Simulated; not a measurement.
# Cd6TaLu, r2SCAN with spin-orbit coupling: a self-consistent calculation at fixed positions

Program: an electronic-structure code (development build), plane waves with its own PAW datasets. The cell is a crystal's, with a point defect. It was generated, and needn't be a real material.

## Input

Lengths are in Å, energies in eV and positions fractional. Keys for the starting density, mixing and convergence are left out.

```yaml
crystal:
  lattice:
    - [3.672377, 5.11515, 0.147594]
    - [3.50338, -5.000417, -0.084557]
    - [-0.042122, -0.105314, -4.770862]
  atoms:
    - { symbol: Cd, position: [0.36625, 0.141362, 0.737353] }
    - { symbol: Cd, position: [0.68286, 0.878096, 0.274047] }
    - { symbol: Cd, position: [0.204149, 0.335249, 0.269326] }
    - { symbol: Cd, position: [0.876977, 0.671045, 0.715666] }
    - { symbol: Ta, position: [0.320841, 0.637931, 0.663167] }
    - { symbol: Lu, position: [0.63023, 0.406935, 0.280004] }
    - { symbol: Cd, position: [0.756766, 0.167656, 0.699353] }
    - { symbol: Cd, position: [0.176117, 0.828936, 0.204582] }
kpoints:
  mp_grid: { grid: [3, 3, 4], shift: [0.0, 0.5, 0.0] }
magnetization:
  noncollinear: true
  spin_orbit: true
scf:
  occupations: { method: fermi_dirac }
hamiltonian:
  pseudopotentials: { kind: paw_fr }
  xc: r2scan
basis:
  ecutwfc: 500
```

## Result

- Free energy: -74196.0110 eV per cell, -9274.5014 eV per atom (its zero depends on the PAW datasets)
- Energy extrapolated to zero smearing: -74195.9475 eV per cell
- Valence electrons: 158
- k-points at the start of the run: 19
- Spin: spinor wavefunctions, with every site's spin moment under 0.01 μB

Electrons near each atom are the smooth valence density's integral over a sphere (radii in Å: Cd 1.40, Ta 1.40, Lu 1.40). The spheres may overlap, only waves up to 11 Å⁻¹ are summed, and the values aren't ionic charges.

| Atom | Electrons |
|---|---|
| Cd 1 | 19.00 |
| Cd 2 | 18.90 |
| Cd 3 | 19.02 |
| Cd 4 | 18.90 |
| Ta 5 | 10.98 |
| Lu 6 | 23.06 |
| Cd 7 | 18.98 |
| Cd 8 | 18.87 |

Long-wave Fourier components of the smooth valence density, as its integral over the cell times exp(-iG·r), in electrons:

| h k l | d, Å | Re | Im |
|---|---|---|---|
| 1 0 0 | 5.939 | -12.5 | 6.75 |
| 0 1 0 | 5.762 | -1.65 | -5.04 |
| 1 -1 0 | 5.052 | -0.02 | -21.6 |
| 0 0 1 | 4.767 | -19.1 | -12.7 |
| 1 0 -1 | 3.792 | 12.4 | -15.5 |
| 0 1 1 | 3.695 | 11.5 | 15.5 |
| 0 1 -1 | 3.651 | -0.43 | -5.95 |
| 1 0 1 | 3.647 | -2.53 | -2.74 |
| 1 1 0 | 3.586 | -3.42 | 18.5 |
| 1 -1 -1 | 3.547 | -10.5 | 13.0 |
| 1 -1 1 | 3.392 | 9.49 | -23.0 |
| 2 -1 0 | 3.087 | -5.29 | -2.11 |
| 1 -2 0 | 3.012 | -14.8 | 14.0 |
| 2 0 0 | 2.970 | -47.7 | -12.2 |

This state isn't known to be the ground state.
